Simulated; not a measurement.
# Ce4H4Ge4Co4, a composed functional: a self-consistent calculation at fixed positions

Program: an electronic-structure code (development build), plane waves with its own PAW datasets. The cell is a slab in vacuum. It was generated, and needn't be a real material.

## Input

Lengths are in Å, energies in eV and positions fractional. Keys for the starting density, mixing and convergence are left out.

```yaml
crystal:
  lattice:
    - [7.959533, 0.0, 0.0]
    - [0.09098, 4.004694, 0.0]
    - [0.0, 0.0, 16.049554]
  atoms:
    - { symbol: Ce, position: [0.655632, 0.207392, 0.185315] }
    - { symbol: Ce, position: [0.66432, 0.25721, 0.465979] }
    - { symbol: Ce, position: [0.320497, 0.774765, 0.076903] }
    - { symbol: Ce, position: [0.314987, 0.817218, 0.312543] }
    - { symbol: H, position: [0.479064, 0.23754, 0.074625] }
    - { symbol: H, position: [0.489264, 0.328879, 0.334137] }
    - { symbol: H, position: [0.48198, 0.743294, 0.191638] }
    - { symbol: H, position: [0.477379, 0.770736, 0.452101] }
    - { symbol: Ge, position: [0.158467, 0.214258, 0.192264] }
    - { symbol: Ge, position: [0.135266, 0.289006, 0.451208] }
    - { symbol: Ge, position: [0.832698, 0.715732, 0.063415] }
    - { symbol: Ge, position: [0.817994, 0.781552, 0.326558] }
    - { symbol: Co, position: [0.004563, 0.747106, 0.198368] }
    - { symbol: Co, position: [0.002361, 0.711751, 0.455203] }
    - { symbol: Co, position: [0.006639, 0.210047, 0.057315] }
    - { symbol: Co, position: [0.003103, 0.274166, 0.321509] }
kpoints:
  mp_grid: { grid: [3, 5, 1], shift: [0.0, 0.5, 0.0] }
magnetization:
  spin_polarized: false
scf:
  occupations: { method: fermi_dirac, width: 0.0212 }
  lower_state_search: "off"
hamiltonian:
  pseudopotentials: { kind: paw }
  xc: { exchange: { pbe: 0.19, rpw86: 0.81 }, correlation: pbe }
basis:
  ecutwfc: 420
```

## Result

- Free energy: -64425.9502 eV per cell, -4026.6219 eV per atom (its zero depends on the PAW datasets)
- Energy extrapolated to zero smearing: -64425.9196 eV per cell
- Valence electrons: 176
- k-points at the start of the run: 8
- Spin: not polarised

Electrons near each atom are the smooth valence density's integral over a sphere (radii in Å: Ce 1.40, H 0.66, Ge 1.40, Co 1.39). The spheres may overlap, only waves up to 11 Å⁻¹ are summed, and the values aren't ionic charges.

| Atom | Electrons |
|---|---|
| Ce 1 | 9.26 |
| Ce 2 | 9.22 |
| Ce 3 | 9.30 |
| Ce 4 | 9.29 |
| H 5 | 0.69 |
| H 6 | 0.64 |
| H 7 | 0.70 |
| H 8 | 0.63 |
| Ge 9 | 13.36 |
| Ge 10 | 13.38 |
| Ge 11 | 12.88 |
| Ge 12 | 13.03 |
| Co 13 | 16.73 |
| Co 14 | 16.84 |
| Co 15 | 16.45 |
| Co 16 | 16.72 |

Long-wave Fourier components of the smooth valence density, as its integral over the cell times exp(-iG·r), in electrons:

| h k l | d, Å | Re | Im |
|---|---|---|---|
| 0 0 1 | 16.050 | -5.39 | -108 |
| 0 0 2 | 8.025 | 6.43 | -3.28 |
| 1 0 0 | 7.957 | 69.7 | -1.08 |
| 1 0 1 | 7.129 | -6.54 | -41.1 |
| 1 0 -1 | 7.129 | -1.06 | 42.6 |
| 1 0 2 | 5.650 | 2.91 | 7.31 |
| 1 0 -2 | 5.650 | 7.75 | 0.98 |
| 0 0 3 | 5.350 | -8.71 | -35.7 |
| 1 0 3 | 4.440 | 2.95 | -5.64 |
| 1 0 -3 | 4.440 | -2.59 | 26.2 |
| 0 0 4 | 4.012 | 10.7 | -2.48 |
| 0 1 0 | 4.005 | 2.37 | 0.10 |
| 2 0 0 | 3.979 | 26.5 | -7.47 |
| 0 1 1 | 3.886 | 10.3 | -2.90 |

This state isn't known to be the ground state.
